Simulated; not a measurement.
# Ba, a composed functional: a self-consistent calculation at fixed positions

Program: an electronic-structure code (development build), plane waves with its own PAW datasets. The system is an isolated atom, molecule or cluster in a periodic box.

## Input

Lengths are in Å, energies in eV and positions fractional. Keys for the starting density, mixing and convergence are left out.

```yaml
crystal:
  lattice:
    - [8.623223, 0.0, 0.0]
    - [0.0, 10.14956, 0.0]
    - [0.0, 0.0, 10.570864]
  atoms:
    - { symbol: Ba, position: [0.753143, 0.207137, 0.078915] }
kpoints:
  mp_grid: { grid: [1, 1, 1], shift: [0.0, 0.0, 0.0] }
magnetization:
  spin_polarized: false
scf:
  occupations: { method: fermi_dirac, width: 0.0133 }
  lower_state_search: "off"
hamiltonian:
  pseudopotentials: { kind: paw }
  xc:
    exchange: { pbe: { weight: 1.0, kappa: 1.072, mu: 0.2513 } }
    correlation: pbesol
basis:
  ecutwfc: 420
```

## Result

- Free energy: -5995.8098 eV per cell, -5995.8098 eV per atom (its zero depends on the PAW datasets)
- Energy extrapolated to zero smearing: -5995.8098 eV per cell
- Valence electrons: 10
- k-points at the start of the run: 1
- Spin: not polarised

Electrons near each atom are the smooth valence density's integral over a sphere (radii in Å: Ba 1.40). The spheres may overlap, only waves up to 11 Å⁻¹ are summed, and the values aren't ionic charges.

| Atom | Electrons |
|---|---|
| Ba 1 | 7.19 |

Long-wave Fourier components of the smooth valence density, as its integral over the cell times exp(-iG·r), in electrons:

| h k l | d, Å | Re | Im |
|---|---|---|---|
| 0 0 1 | 10.571 | 7.72 | -4.18 |
| 0 1 0 | 10.150 | 2.31 | -8.37 |
| 1 0 0 | 8.623 | 0.16 | 8.19 |
| 0 1 1 | 7.321 | -1.74 | -7.57 |
| 0 1 -1 | 7.321 | 5.38 | -5.60 |
| 1 0 1 | 6.682 | 3.64 | 6.41 |
| 1 0 -1 | 6.682 | -3.38 | 6.55 |
| 1 1 0 | 6.572 | 7.08 | 1.80 |
| 1 -1 0 | 6.572 | -7.01 | 2.08 |
| 1 1 1 | 5.581 | 6.45 | -1.62 |
| 1 1 -1 | 5.581 | 4.89 | 4.51 |
| 1 -1 1 | 5.581 | -4.71 | 4.70 |
| 1 -1 -1 | 5.581 | -6.51 | -1.37 |
| 0 0 2 | 5.285 | 3.54 | -5.42 |

This state isn't known to be the ground state.
